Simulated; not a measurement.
# K2Cu6S4, PBE: a self-consistent calculation at fixed positions

Program: an electronic-structure code (development build), plane waves with its own PAW datasets. The cell is a known structure type with other elements put in, then strained and with its atoms displaced. It was generated, and needn't be a real material.

## Input

Lengths are in Å, energies in eV and positions fractional. Keys for the starting density, mixing and convergence are left out.

```yaml
crystal:
  lattice:
    - [0.008848, 3.872256, -0.003833]
    - [7.302268, -1.9195, 0.008505]
    - [3.114782, 0.014635, -7.615312]
  atoms:
    - { symbol: K, position: [0.068716, 0.249214, 0.943565] }
    - { symbol: K, position: [0.786515, 0.706406, 0.055035] }
    - { symbol: Cu, position: [0.635549, 0.208819, 0.347849] }
    - { symbol: Cu, position: [0.401006, 0.851941, 0.608161] }
    - { symbol: Cu, position: [0.678663, 0.372007, 0.586232] }
    - { symbol: Cu, position: [0.333191, 0.627326, 0.438852] }
    - { symbol: Cu, position: [0.038966, 0.102137, 0.608227] }
    - { symbol: Cu, position: [0.977551, 0.86295, 0.428343] }
    - { symbol: S, position: [0.422634, 0.934337, 0.293516] }
    - { symbol: S, position: [0.506436, 0.032487, 0.754998] }
    - { symbol: S, position: [0.169048, 0.388812, 0.342471] }
    - { symbol: S, position: [0.811217, 0.589606, 0.688463] }
kpoints:
  mp_grid: { grid: [5, 3, 3], shift: [0.0, 0.5, 0.5] }
magnetization:
  spin_polarized: false
scf:
  occupations: { method: fermi_dirac }
  lower_state_search: "off"
hamiltonian:
  pseudopotentials: { kind: paw }
  xc: pbe
basis:
  ecutwfc: 420
```

## Result

- Free energy: -46438.3139 eV per cell, -3869.8595 eV per atom (its zero depends on the PAW datasets)
- Energy extrapolated to zero smearing: -46438.3131 eV per cell
- Valence electrons: 156
- k-points at the start of the run: 23
- Spin: not polarised

Electrons near each atom are the smooth valence density's integral over a sphere (radii in Å: K 1.40, Cu 1.40, S 1.32). The spheres may overlap, only waves up to 11 Å⁻¹ are summed, and the values aren't ionic charges.

| Atom | Electrons |
|---|---|
| K 1 | 7.85 |
| K 2 | 7.83 |
| Cu 3 | 18.82 |
| Cu 4 | 19.08 |
| Cu 5 | 18.92 |
| Cu 6 | 19.03 |
| Cu 7 | 18.92 |
| Cu 8 | 19.46 |
| S 9 | 6.06 |
| S 10 | 5.68 |
| S 11 | 5.56 |
| S 12 | 5.54 |

Long-wave Fourier components of the smooth valence density, as the integral over the cell of the density times exp(-iG·r), in electrons:

| h k l | d, Å | Re | Im |
|---|---|---|---|
| 0 0 1 | 7.618 | -78.5 | 3.43 |
| 0 1 0 | 6.765 | 15.8 | 0.02 |
| 0 1 1 | 6.399 | -5.73 | -0.33 |
| 0 1 -1 | 4.314 | -12.5 | -10.7 |
| 0 1 2 | 4.034 | -7.13 | 10.2 |
| 0 0 2 | 3.809 | 28.3 | -3.63 |
| 1 0 0 | 3.726 | -3.89 | 3.60 |
| 1 -1 0 | 3.719 | -10.7 | -4.50 |
| 0 2 1 | 3.644 | -5.70 | 0.81 |
| 1 0 1 | 3.497 | 10.5 | 8.92 |
| 1 -1 -1 | 3.485 | 14.0 | 1.38 |
| 0 2 0 | 3.383 | -19.8 | 5.91 |
| 1 -1 1 | 3.216 | 12.2 | 8.86 |
| 1 0 -1 | 3.216 | 5.59 | 2.06 |

This state isn't known to be the ground state.
